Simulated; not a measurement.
# ZnHO6Sr2, r2SCAN: a self-consistent calculation at fixed positions

Program: an electronic-structure code (development build), plane waves with its own PAW datasets. The cell is a known structure type with other elements put in, then strained and with its atoms displaced. It was generated, and needn't be a real material.

## Input

Lengths are in Å, energies in eV and positions fractional. Keys for the starting density, mixing and convergence are left out.

```yaml
crystal:
  lattice:
    - [0.001199, 3.747719, 3.746408]
    - [3.754288, 0.000339, 3.747269]
    - [3.75757, 3.75186, -0.002942]
  atoms:
    - { symbol: Zn, position: [0.487523, 0.482821, 0.493715] }
    - { symbol: H, position: [0.016785, 0.99291, 0.00096] }
    - { symbol: O, position: [0.726421, 0.286114, 0.273905] }
    - { symbol: O, position: [0.270559, 0.740204, 0.274653] }
    - { symbol: O, position: [0.273127, 0.744572, 0.724902] }
    - { symbol: O, position: [0.709938, 0.266623, 0.746851] }
    - { symbol: O, position: [0.290151, 0.247316, 0.72265] }
    - { symbol: O, position: [0.740774, 0.720247, 0.271902] }
    - { symbol: Sr, position: [0.262823, 0.24843, 0.26323] }
    - { symbol: Sr, position: [0.746376, 0.738177, 0.762927] }
kpoints:
  mp_grid: { grid: [4, 4, 4], shift: [0.0, 0.0, 0.5] }
magnetization:
  spin_polarized: false
scf:
  occupations: { method: fermi_dirac }
  lower_state_search: "off"
hamiltonian:
  pseudopotentials: { kind: paw }
  xc: r2scan
basis:
  ecutwfc: 500
```

## Result

- Free energy: -13853.9715 eV per cell, -1385.3972 eV per atom (its zero depends on the PAW datasets)
- Energy extrapolated to zero smearing: -13853.8458 eV per cell
- Valence electrons: 69
- k-points at the start of the run: 32
- Spin: not polarised

Electrons near each atom are the smooth valence density's integral over a sphere (radii in Å: Zn 1.40, H 0.66, O 0.95, Sr 1.40). The spheres may overlap, only waves up to 11 Å⁻¹ are summed, and the values aren't ionic charges.

| Atom | Electrons |
|---|---|
| Zn 1 | 15.78 |
| H 2 | 0.32 |
| O 3 | 5.78 |
| O 4 | 5.71 |
| O 5 | 5.55 |
| O 6 | 5.58 |
| O 7 | 5.74 |
| O 8 | 5.55 |
| Sr 9 | 8.11 |
| Sr 10 | 8.11 |

Long-wave Fourier components of the smooth valence density, as its integral over the cell times exp(-iG·r), in electrons:

| h k l | d, Å | Re | Im |
|---|---|---|---|
| 0 0 1 | 4.335 | -13.1 | -0.36 |
| 1 1 1 | 4.331 | -12.0 | -2.15 |
| 0 1 0 | 4.330 | -12.5 | -0.98 |
| 1 0 0 | 4.329 | -14.8 | -0.80 |
| 0 1 1 | 3.755 | 8.13 | 3.05 |
| 1 0 1 | 3.750 | 8.27 | 1.63 |
| 1 1 0 | 3.748 | 7.96 | 0.91 |
| 1 1 2 | 2.655 | 8.00 | 2.58 |
| 1 0 -1 | 2.654 | 8.35 | 2.64 |
| 0 1 -1 | 2.652 | 7.95 | -0.33 |
| 1 2 1 | 2.652 | 7.75 | 2.40 |
| 1 -1 0 | 2.652 | 8.14 | -3.89 |
| 2 1 1 | 2.650 | 8.03 | 1.10 |
| 0 1 2 | 2.265 | -5.44 | -1.62 |

This state isn't known to be the ground state.
